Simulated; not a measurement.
# P7K16Be4, r2SCAN: a self-consistent calculation at fixed positions

Program: an electronic-structure code (development build), plane waves with its own PAW datasets. The cell is a crystal's, with a point defect. It was generated, and needn't be a real material.

## Input

Lengths are in Å, energies in eV and positions fractional. Keys for the starting density, mixing and convergence are left out.

```yaml
crystal:
  lattice:
    - [7.96053, 4.536688, 0.06553]
    - [-0.072438, 6.287825, 8.440068]
    - [5.463854, -3.182663, 8.421599]
  atoms:
    - { symbol: P, position: [0.432894, 0.370315, 0.871676] }
    - { symbol: P, position: [0.411605, 0.88649, 0.371303] }
    - { symbol: P, position: [0.915121, 0.111072, 0.118043] }
    - { symbol: P, position: [0.913666, 0.621562, 0.639457] }
    - { symbol: P, position: [0.094606, 0.350609, 0.385148] }
    - { symbol: P, position: [0.585908, 0.114956, 0.630841] }
    - { symbol: P, position: [0.566218, 0.634851, 0.110241] }
    - { symbol: K, position: [0.10135, 0.29855, 0.850551] }
    - { symbol: K, position: [0.103235, 0.842092, 0.309542] }
    - { symbol: K, position: [0.630328, 0.037735, 0.074807] }
    - { symbol: K, position: [0.619622, 0.566103, 0.560723] }
    - { symbol: K, position: [0.389015, 0.438751, 0.425748] }
    - { symbol: K, position: [0.367158, 0.940143, 0.94533] }
    - { symbol: K, position: [0.88788, 0.17532, 0.675064] }
    - { symbol: K, position: [0.899639, 0.678043, 0.186597] }
    - { symbol: K, position: [0.295155, 0.060624, 0.556356] }
    - { symbol: K, position: [0.284536, 0.576165, 0.059342] }
    - { symbol: K, position: [0.814792, 0.307486, 0.320209] }
    - { symbol: K, position: [0.785585, 0.817483, 0.808259] }
    - { symbol: K, position: [0.207643, 0.209125, 0.172737] }
    - { symbol: K, position: [0.203492, 0.678977, 0.705864] }
    - { symbol: K, position: [0.692706, 0.462757, 0.933752] }
    - { symbol: K, position: [0.71152, 0.940294, 0.437346] }
    - { symbol: Be, position: [0.008481, 0.998876, 0.015646] }
    - { symbol: Be, position: [0.016248, 0.505401, 0.494119] }
    - { symbol: Be, position: [0.507177, 0.244294, 0.760549] }
    - { symbol: Be, position: [0.514699, 0.738926, 0.247878] }
kpoints:
  mp_grid: { grid: [2, 2, 2], shift: [0.0, 0.0, 0.0] }
magnetization:
  spin_polarized: false
scf:
  occupations: { method: gaussian, width: 0.0321 }
  lower_state_search: "off"
hamiltonian:
  pseudopotentials: { kind: paw }
  xc: r2scan
total_charge: 1
basis:
  ecutwfc: 500
```

## Result

- Free energy: -30380.0865 eV per cell, -1125.1884 eV per atom (its zero depends on the PAW datasets)
- Energy extrapolated to zero smearing: -30380.0865 eV per cell
- Valence electrons: 186
- k-points at the start of the run: 8
- Spin: not polarised

Electrons near each atom are the smooth valence density's integral over a sphere (radii in Å: P 1.39, K 1.40, Be 1.31). The spheres may overlap, only waves up to 11 Å⁻¹ are summed, and the values aren't ionic charges.

| Atom | Electrons |
|---|---|
| P 1 | 4.48 |
| P 2 | 4.34 |
| P 3 | 4.64 |
| P 4 | 4.37 |
| P 5 | 4.41 |
| P 6 | 4.40 |
| P 7 | 4.47 |
| K 8 | 7.87 |
| K 9 | 7.87 |
| K 10 | 7.87 |
| K 11 | 7.85 |
| K 12 | 7.85 |
| K 13 | 7.86 |
| K 14 | 7.85 |
| K 15 | 7.84 |
| K 16 | 7.86 |
| K 17 | 7.85 |
| K 18 | 7.85 |
| K 19 | 7.86 |
| K 20 | 7.87 |
| K 21 | 7.83 |
| K 22 | 7.88 |
| K 23 | 7.86 |
| Be 24 | 2.04 |
| Be 25 | 1.65 |
| Be 26 | 1.93 |
| Be 27 | 1.79 |

Long-wave Fourier components of the smooth valence density, as its integral over the cell times exp(-iG·r), in electrons:

| h k l | d, Å | Re | Im |
|---|---|---|---|
| 0 1 0 | 9.202 | -0.12 | -1.98 |
| 0 0 1 | 9.173 | -0.23 | -4.42 |
| 1 0 0 | 8.573 | -1.46 | 2.13 |
| 0 1 1 | 8.408 | 2.46 | -3.14 |
| 1 1 1 | 7.462 | -2.47 | -3.21 |
| 1 0 1 | 7.010 | -5.45 | -6.28 |
| 1 1 0 | 6.939 | -4.04 | -2.85 |
| 1 -1 0 | 5.767 | 3.13 | 6.89 |
| 1 0 -1 | 5.714 | 2.03 | 1.64 |
| 0 1 -1 | 5.485 | -3.76 | 3.88 |
| 1 -1 -1 | 5.161 | 0.44 | 4.77 |
| 1 1 2 | 5.069 | 2.59 | -8.24 |
| 1 2 1 | 5.051 | 2.61 | -1.87 |
| 0 2 1 | 4.998 | 6.83 | -3.52 |

This state isn't known to be the ground state.
